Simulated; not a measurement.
# Fe2O4Ag2, PBE +U with spin-orbit coupling: a self-consistent calculation at fixed positions

Program: an electronic-structure code (development build), plane waves with its own PAW datasets. The cell is strained, with displaced atoms. It was generated, and needn't be a real material.

## Input

Lengths are in Å, energies in eV and positions fractional. Keys for the starting density, mixing and convergence are left out.

```yaml
crystal:
  lattice:
    - [1.591881, 2.617961, -0.02188]
    - [-1.494938, 2.561991, 0.012456]
    - [-0.140045, -0.022192, 12.235987]
  atoms:
    - { symbol: Fe, position: [0.02198, 0.001309, 0.999377], spin: 4, spin_axis: [-0.01144, -0.00181, 0.99993] }
    - { symbol: Fe, position: [0.004061, 0.027848, 0.49119], spin: -4, spin_axis: [-0.01144, -0.00181, 0.99993] }
    - { symbol: O, position: [0.310766, 0.366934, 0.084812] }
    - { symbol: O, position: [0.646874, 0.65428, 0.573121] }
    - { symbol: O, position: [0.300634, 0.377869, 0.415022] }
    - { symbol: O, position: [0.702497, 0.637299, 0.907378] }
    - { symbol: Ag, position: [0.323799, 0.369509, 0.252699] }
    - { symbol: Ag, position: [0.711475, 0.683061, 0.744896] }
kpoints:
  mp_grid: { grid: [7, 7, 2], shift: [0.5, 0.5, 0.0] }
magnetization:
  noncollinear: true
  spin_orbit: true
scf:
  occupations: { method: fermi_dirac }
hamiltonian:
  pseudopotentials: { kind: paw_fr }
  xc: pbe
  hubbard:
    projectors: all-electron-ortho-atomic
    sites: [{ species: Fe, l: d, u_eff: 3.49 }]
basis:
  ecutwfc: 420
```

## Result

- Free energy: -26410.0810 eV per cell, -3301.2601 eV per atom (its zero depends on the PAW datasets)
- Energy extrapolated to zero smearing: -26410.0784 eV per cell
- Valence electrons: 94
- k-points at the start of the run: 98
- Spin: spinor wavefunctions
- Total spin moment of the cell: about (0.2, 0.0, 0.0) μB

Electrons near each atom are the smooth valence density's integral over a sphere (radii in Å: Fe 1.40, O 0.95, Ag 1.40). The spheres may overlap, only waves up to 11 Å⁻¹ are summed, and the values aren't ionic charges. The spin moments are the program's own, under a smooth weight round each atom that overlaps its neighbours', so an atom can show some of a neighbour's spin and they needn't add up to the total.

| Atom | Electrons | Spin moment (x, y, z), μB |
|---|---|---|
| Fe 1 | 15.68 | 0.23, 0.61, 3.94 |
| Fe 2 | 16.01 | -0.07, -0.65, -3.97 |
| O 3 | 5.72 | 0.04, 0.10, 0.67 |
| O 4 | 5.72 | -0.01, -0.11, -0.70 |
| O 5 | 5.79 | -0.01, -0.12, -0.74 |
| O 6 | 5.70 | 0.04, 0.10, 0.60 |
| Ag 7 | 18.25 | 0.00, 0.00, -0.01 |
| Ag 8 | 18.18 | 0.00, 0.00, 0.01 |

Eigenvalues of the Hubbard occupation matrices (spin and orbital together):

- Fe 1 3d: 0.07 0.10 0.11 0.27 0.32 0.99 0.99 1.00 1.00 1.00
- Fe 2 3d: 0.08 0.10 0.10 0.28 0.30 0.99 0.99 1.00 1.00 1.00

Long-wave Fourier components of the smooth valence density, as its integral over the cell times exp(-iG·r), in electrons:

| h k l | d, Å | Re | Im |
|---|---|---|---|
| 0 0 1 | 12.234 | -1.24 | -0.94 |
| 0 0 2 | 6.117 | 5.74 | 1.87 |
| 0 0 3 | 4.078 | 0.49 | -2.06 |
| 0 0 4 | 3.058 | 38.7 | 2.33 |
| 1 0 0 | 2.694 | 6.33 | -1.36 |
| 1 0 -1 | 2.643 | 29.8 | -2.41 |
| 1 0 1 | 2.619 | -27.4 | 0.56 |
| 0 1 0 | 2.608 | -2.44 | 0.76 |
| 1 1 0 | 2.589 | 0.50 | 0.10 |
| 0 1 1 | 2.560 | -23.8 | 3.82 |
| 0 1 -1 | 2.542 | 24.6 | -1.97 |
| 1 1 -1 | 2.534 | -24.1 | 6.39 |
| 1 1 1 | 2.531 | 23.7 | -4.11 |
| 1 0 -2 | 2.485 | 23.7 | -4.80 |

This state isn't known to be the ground state.
